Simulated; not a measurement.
# Er4Br5, PBE: a self-consistent calculation at fixed positions

Program: an electronic-structure code (development build), plane waves with its own PAW datasets. The cell is a known structure type with other elements put in, then strained and with its atoms displaced. It was generated, and needn't be a real material.

## Input

Lengths are in Å, energies in eV and positions fractional. Keys for the starting density, mixing and convergence are left out.

```yaml
crystal:
  lattice:
    - [-0.000561, 3.737908, -8.7e-05]
    - [8.625049, -1.870248, -0.001414]
    - [1.786912, -9.0e-05, -7.689523]
  atoms:
    - { symbol: Er, position: [0.616873, 0.273099, 0.928255] }
    - { symbol: Er, position: [0.353124, 0.717645, 0.073962] }
    - { symbol: Er, position: [0.008654, 0.008582, 0.20434] }
    - { symbol: Er, position: [0.976899, 0.010907, 0.792314] }
    - { symbol: Br, position: [0.507445, 0.99957, 0.50876] }
    - { symbol: Br, position: [0.170208, 0.353841, 0.171701] }
    - { symbol: Br, position: [0.840108, 0.646764, 0.824273] }
    - { symbol: Br, position: [0.156303, 0.336128, 0.656217] }
    - { symbol: Br, position: [0.868148, 0.671329, 0.343504] }
kpoints:
  mp_grid: { grid: [5, 2, 3], shift: [0.0, 0.0, 0.0] }
magnetization:
  spin_polarized: false
scf:
  occupations: { method: fermi_dirac }
  lower_state_search: "off"
hamiltonian:
  pseudopotentials: { kind: paw }
  xc: pbe
basis:
  ecutwfc: 420
```

## Result

- Free energy: -62272.7858 eV per cell, -6919.1984 eV per atom (its zero depends on the PAW datasets)
- Energy extrapolated to zero smearing: -62271.7442 eV per cell
- Valence electrons: 123
- k-points at the start of the run: 16
- Spin: not polarised

Electrons near each atom are the smooth valence density's integral over a sphere (radii in Å: Er 1.40, Br 1.40). The spheres may overlap, only waves up to 11 Å⁻¹ are summed, and the values aren't ionic charges.

| Atom | Electrons |
|---|---|
| Er 1 | 20.13 |
| Er 2 | 20.09 |
| Er 3 | 20.07 |
| Er 4 | 20.10 |
| Br 5 | 6.16 |
| Br 6 | 6.17 |
| Br 7 | 6.15 |
| Br 8 | 6.18 |
| Br 9 | 6.17 |

Long-wave Fourier components of the smooth valence density, as its integral over the cell times exp(-iG·r), in electrons:

| h k l | d, Å | Re | Im |
|---|---|---|---|
| 0 1 0 | 8.401 | 26.4 | -2.55 |
| 0 0 1 | 7.689 | 40.2 | 0.29 |
| 0 1 1 | 6.446 | 16.6 | -0.41 |
| 0 1 -1 | 5.123 | -17.2 | -1.77 |
| 0 2 0 | 4.200 | -0.60 | -5.94 |
| 0 2 1 | 4.097 | -25.7 | -2.44 |
| 0 0 2 | 3.845 | -11.5 | -1.46 |
| 0 1 2 | 3.841 | -8.79 | 1.04 |
| 1 -1 0 | 3.649 | 14.3 | 2.10 |
| 1 0 0 | 3.648 | 15.2 | -0.93 |
| 0 2 -1 | 3.378 | -16.8 | -2.96 |
| 1 -1 -1 | 3.361 | -13.3 | -0.92 |
| 1 0 1 | 3.361 | -21.4 | -2.70 |
| 1 -1 1 | 3.236 | 2.43 | 0.15 |

This state isn't known to be the ground state.
